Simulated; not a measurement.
# Tl4O6C2, r2SCAN: a self-consistent calculation at fixed positions

Program: an electronic-structure code (development build), plane waves with its own PAW datasets. The cell is a slab in vacuum. It was generated, and needn't be a real material.

## Input

Lengths are in Å, energies in eV and positions fractional. Keys for the starting density, mixing and convergence are left out.

```yaml
crystal:
  lattice:
    - [6.72528, 0.0, 0.0]
    - [-3.110476, 6.360963, 0.0]
    - [0.0, 0.0, 20.68658253]
  atoms:
    - { symbol: Tl, position: [0.702119, 0.79629, 0.51558791] }
    - { symbol: Tl, position: [0.094641, 0.392744, 0.48735776] }
    - { symbol: Tl, position: [0.275183, 0.90303, 0.58679645] }
    - { symbol: Tl, position: [0.50541, 0.27057, 0.41417689] }
    - { symbol: O, position: [0.995054, 0.15123, 0.58700088] }
    - { symbol: O, position: [0.659609, 0.130492, 0.54200215] }
    - { symbol: O, position: [0.792557, 0.032809, 0.41089436] }
    - { symbol: O, position: [0.132469, 0.071353, 0.45927743] }
    - { symbol: O, position: [0.978858, 0.727111, 0.42307351] }
    - { symbol: O, position: [0.804327, 0.469288, 0.57852555] }
    - { symbol: C, position: [0.11313, 0.910016, 0.41527107] }
    - { symbol: C, position: [0.663904, 0.245101, 0.58910565] }
kpoints:
  mp_grid: { grid: [3, 3, 1], shift: [0.5, 0.5, 0.0] }
magnetization:
  spin_polarized: false
scf:
  occupations: { method: fermi_dirac }
  lower_state_search: "off"
hamiltonian:
  pseudopotentials: { kind: paw }
  xc: r2scan
efield:
  axis: 3
  dipole_correction: true
  amplitude: -0.063
basis:
  ecutwfc: 500
```

## Result

- Free energy: -49732.7205 eV per cell, -4144.3934 eV per atom (its zero depends on the PAW datasets)
- Energy extrapolated to zero smearing: -49732.5222 eV per cell
- Valence electrons: 96
- k-points at the start of the run: 5
- Spin: not polarised

Electrons near each atom are the smooth valence density's integral over a sphere (radii in Å: Tl 1.40, O 0.95, C 1.06). The spheres may overlap, only waves up to 11 Å⁻¹ are summed, and the values aren't ionic charges.

| Atom | Electrons |
|---|---|
| Tl 1 | 11.10 |
| Tl 2 | 11.11 |
| Tl 3 | 11.12 |
| Tl 4 | 11.13 |
| O 5 | 5.31 |
| O 6 | 5.91 |
| O 7 | 5.30 |
| O 8 | 5.71 |
| O 9 | 5.91 |
| O 10 | 5.60 |
| C 11 | 4.82 |
| C 12 | 4.56 |

Long-wave Fourier components of the smooth valence density, as its integral over the cell times exp(-iG·r), in electrons:

| h k l | d, Å | Re | Im |
|---|---|---|---|
| 0 0 1 | 20.687 | -86.3 | 0.47 |
| 0 0 2 | 10.343 | 60.7 | -0.74 |
| 0 0 3 | 6.896 | -28.0 | 0.75 |
| 0 1 0 | 6.361 | 16.5 | -10.5 |
| 0 1 1 | 6.080 | -16.1 | 9.91 |
| 0 1 -1 | 6.080 | -11.9 | 7.94 |
| 1 0 0 | 6.042 | 9.67 | 7.21 |
| 1 -1 0 | 5.847 | -2.30 | -7.81 |
| 1 0 1 | 5.799 | -9.33 | -6.62 |
| 1 0 -1 | 5.799 | -9.25 | -6.99 |
| 1 -1 1 | 5.627 | -1.16 | -2.78 |
| 1 -1 -1 | 5.627 | 3.64 | 12.6 |
| 0 1 2 | 5.418 | 11.0 | -6.59 |
| 0 1 -2 | 5.418 | 3.98 | -3.25 |

This state isn't known to be the ground state.
